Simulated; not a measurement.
# ScSi2, PBE: a self-consistent calculation at fixed positions

Program: an electronic-structure code (development build), plane waves with its own PAW datasets. The cell matches entry 1538810 of the Crystallography Open Database, at 1.050 times its volume per atom.

## Input

Lengths are in Å, energies in eV and positions fractional. Keys for the starting density, mixing and convergence are left out.

```yaml
crystal:
  lattice:
    - [3.71983583, 0.0, 0.0]
    - [-1.85991791, 3.2214693, 0.0]
    - [0.0, 0.0, 3.93326903]
  atoms:
    - { symbol: Sc, position: [0.0, 0.0, 0.0] }
    - { symbol: Si, position: [0.3333, 0.6667, 0.5] }
    - { symbol: Si, position: [0.6666, 0.3333, 0.5] }
kpoints:
  mp_grid: { grid: [6, 6, 5], shift: [0.0, 0.0, 0.0] }
magnetization:
  spin_polarized: false
scf:
  occupations: { method: fermi_dirac, width: 0.03 }
  lower_state_search: "off"
hamiltonian:
  pseudopotentials: { kind: paw }
  xc: pbe
basis:
  ecutwfc: 420
```

## Result

- Free energy: -3408.0015 eV per cell, -1136.0005 eV per atom (its zero depends on the PAW datasets)
- Energy extrapolated to zero smearing: -3407.9977 eV per cell
- Valence electrons: 19
- k-points at the start of the run: 39
- Spin: not polarised

Electrons near each atom are the smooth valence density's integral over a sphere (radii in Å: Sc 1.40, Si 1.40). The spheres may overlap, only waves up to 11 Å⁻¹ are summed, and the values aren't ionic charges.

| Atom | Electrons |
|---|---|
| Sc 1 | 9.64 |
| Si 2 | 4.13 |
| Si 3 | 4.13 |

Long-wave Fourier components of the smooth valence density, as its integral over the cell times exp(-iG·r), in electrons:

| h k l | d, Å | Re | Im |
|---|---|---|---|
| 0 0 1 | 3.933 | 3.81 | 0.00 |
| 1 0 0 | 3.221 | 5.37 | 0.00 |
| 1 -1 0 | 3.221 | 5.37 | 0.00 |
| 0 1 0 | 3.221 | 5.37 | 0.00 |
| 1 0 1 | 2.492 | 5.85 | 0.00 |
| 1 0 -1 | 2.492 | 5.85 | 0.00 |
| 1 -1 1 | 2.492 | 5.85 | 0.00 |
| 1 -1 -1 | 2.492 | 5.85 | 0.00 |
| 0 1 1 | 2.492 | 5.85 | 0.00 |
| 0 1 -1 | 2.492 | 5.85 | 0.00 |
| 0 0 2 | 1.967 | 4.05 | 0.00 |
| 2 -1 0 | 1.860 | 3.48 | 0.00 |
| 1 1 0 | 1.860 | 3.48 | 0.00 |
| 1 -2 0 | 1.860 | 3.48 | 0.00 |

This state isn't known to be the ground state.
